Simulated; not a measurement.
# Pb2Ti2O6, PBE +U: a self-consistent calculation at fixed positions

Program: an electronic-structure code (development build), plane waves with its own PAW datasets. The cell matches entry 2107527 of the Crystallography Open Database, at 0.997 times its volume per atom.

## Input

Lengths are in Å, energies in eV and positions fractional. Keys for the starting density, mixing and convergence are left out.

```yaml
crystal:
  lattice:
    - [3.94356227, 0.0, 0.0]
    - [0.0, 3.94356227, 0.0]
    - [0.0, 0.0, 8.04477113]
  atoms:
    - { symbol: Pb, position: [0.0, 0.0, 0.0] }
    - { symbol: Pb, position: [0.0, 0.0, 0.5] }
    - { symbol: Ti, position: [0.5, 0.5, 0.2615] }
    - { symbol: Ti, position: [0.5, 0.5, 0.7615] }
    - { symbol: O, position: [0.5, 0.5, 0.033] }
    - { symbol: O, position: [0.5, 0.5, 0.533] }
    - { symbol: O, position: [0.5, 0.0, 0.2835] }
    - { symbol: O, position: [0.5, 0.0, 0.7835] }
    - { symbol: O, position: [0.0, 0.5, 0.2835] }
    - { symbol: O, position: [0.0, 0.5, 0.7835] }
kpoints:
  mp_grid: { grid: [5, 5, 3], shift: [0.0, 0.0, 0.5] }
magnetization:
  spin_polarized: true
scf:
  occupations: { method: fermi_dirac }
hamiltonian:
  pseudopotentials: { kind: paw }
  xc: pbe
  hubbard:
    projectors: all-electron-ortho-atomic
    sites: [{ species: Ti, l: d, u: 1.8, j: 0.49 }]
basis:
  ecutwfc: 420
```

## Result

- Free energy: -32222.5297 eV per cell, -3222.2530 eV per atom (its zero depends on the PAW datasets)
- Energy extrapolated to zero smearing: -32222.5297 eV per cell
- Valence electrons: 88
- k-points at the start of the run: 12
- Spin: collinear, with every site's spin moment under 0.01 μB

Electrons near each atom are the smooth valence density's integral over a sphere (radii in Å: Pb 1.40, Ti 1.40, O 0.95). The spheres may overlap, only waves up to 11 Å⁻¹ are summed, and the values aren't ionic charges.

| Atom | Electrons |
|---|---|
| Pb 1 | 11.79 |
| Pb 2 | 11.79 |
| Ti 3 | 11.87 |
| Ti 4 | 11.87 |
| O 5 | 5.69 |
| O 6 | 5.69 |
| O 7 | 5.70 |
| O 8 | 5.70 |
| O 9 | 5.70 |
| O 10 | 5.70 |

Long-wave Fourier components of the smooth valence density, as its integral over the cell times exp(-iG·r), in electrons:

| h k l | d, Å | Re | Im |
|---|---|---|---|
| 0 0 2 | 4.022 | -7.59 | 6.68 |
| 0 1 0 | 3.944 | -8.66 | 0.00 |
| 1 0 0 | 3.944 | -8.66 | 0.00 |
| 0 1 2 | 2.816 | 19.5 | 1.54 |
| 0 1 -2 | 2.816 | 19.5 | -1.54 |
| 1 0 2 | 2.816 | 19.5 | 1.54 |
| 1 0 -2 | 2.816 | 19.5 | -1.54 |
| 1 1 0 | 2.788 | 18.6 | 0.00 |
| 1 -1 0 | 2.788 | 18.6 | 0.00 |
| 1 1 2 | 2.292 | 19.3 | -7.24 |
| 1 1 -2 | 2.292 | 19.3 | 7.24 |
| 1 -1 2 | 2.292 | 19.3 | -7.24 |
| 1 -1 -2 | 2.292 | 19.3 | 7.24 |
| 0 0 4 | 2.011 | 30.1 | -16.5 |

This state isn't known to be the ground state.
